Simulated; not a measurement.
# DyBr6LiK2, PBE: a self-consistent calculation at fixed positions

Program: an electronic-structure code (development build), plane waves with its own PAW datasets. The cell is a known structure type with other elements put in, then strained and with its atoms displaced. It was generated, and needn't be a real material.

## Input

Lengths are in Å, energies in eV and positions fractional. Keys for the starting density, mixing and convergence are left out.

```yaml
crystal:
  lattice:
    - [-0.112791, 7.862505, -0.103163]
    - [7.870967, -0.112791, -0.014019]
    - [3.889132, 3.948769, -5.542795]
  atoms:
    - { symbol: Dy, position: [0.021784, 0.9736, 0.011289] }
    - { symbol: Br, position: [0.242906, 0.292653, 0.481685] }
    - { symbol: Br, position: [0.733592, 0.773438, 0.517232] }
    - { symbol: Li, position: [0.562545, 0.503206, 0.970027] }
    - { symbol: Br, position: [0.26461, 0.263299, 0.979689] }
    - { symbol: Br, position: [0.24315, 0.778233, 0.94669] }
    - { symbol: Br, position: [0.749461, 0.755064, 0.020045] }
    - { symbol: Br, position: [0.753736, 0.277536, 0.981127] }
    - { symbol: K, position: [0.747115, 0.25613, 0.497419] }
    - { symbol: K, position: [0.271749, 0.751819, 0.46727] }
kpoints:
  mp_grid: { grid: [3, 3, 4], shift: [0.0, 0.5, 0.5] }
magnetization:
  spin_polarized: false
scf:
  occupations: { method: fermi_dirac }
  lower_state_search: "off"
hamiltonian:
  pseudopotentials: { kind: paw }
  xc: pbe
basis:
  ecutwfc: 420
```

## Result

- Free energy: -30597.0083 eV per cell, -3059.7008 eV per atom (its zero depends on the PAW datasets)
- Energy extrapolated to zero smearing: -30596.5650 eV per cell
- Valence electrons: 83
- k-points at the start of the run: 18
- Spin: not polarised

Electrons near each atom are the smooth valence density's integral over a sphere (radii in Å: Dy 1.40, Br 1.40, Li 1.40, K 1.40). The spheres may overlap, only waves up to 11 Å⁻¹ are summed, and the values aren't ionic charges.

| Atom | Electrons |
|---|---|
| Dy 1 | 17.98 |
| Br 2 | 6.07 |
| Br 3 | 6.11 |
| Li 4 | 2.66 |
| Br 5 | 6.09 |
| Br 6 | 6.24 |
| Br 7 | 6.13 |
| Br 8 | 6.09 |
| K 9 | 7.76 |
| K 10 | 7.77 |

Long-wave Fourier components of the smooth valence density, as its integral over the cell times exp(-iG·r), in electrons:

| h k l | d, Å | Re | Im |
|---|---|---|---|
| 1 0 1 | 6.470 | 16.0 | -2.71 |
| 0 1 1 | 6.406 | 16.0 | 1.27 |
| 0 1 0 | 6.380 | 13.6 | 2.92 |
| 1 0 0 | 6.308 | 13.3 | -1.31 |
| 1 -1 0 | 5.642 | 14.9 | -4.27 |
| 0 0 1 | 5.483 | 15.5 | 0.10 |
| 1 1 1 | 5.482 | 15.6 | -1.28 |
| 1 -1 1 | 3.964 | 20.6 | -10.7 |
| 0 2 1 | 3.934 | 19.3 | 3.58 |
| 2 0 1 | 3.929 | 19.5 | -6.35 |
| 1 1 2 | 3.919 | 19.9 | 4.17 |
| 1 -1 -1 | 3.901 | 19.6 | -8.19 |
| 1 1 0 | 3.836 | 20.1 | -0.81 |
| 2 -1 1 | 3.405 | 8.02 | -6.55 |

This state isn't known to be the ground state.
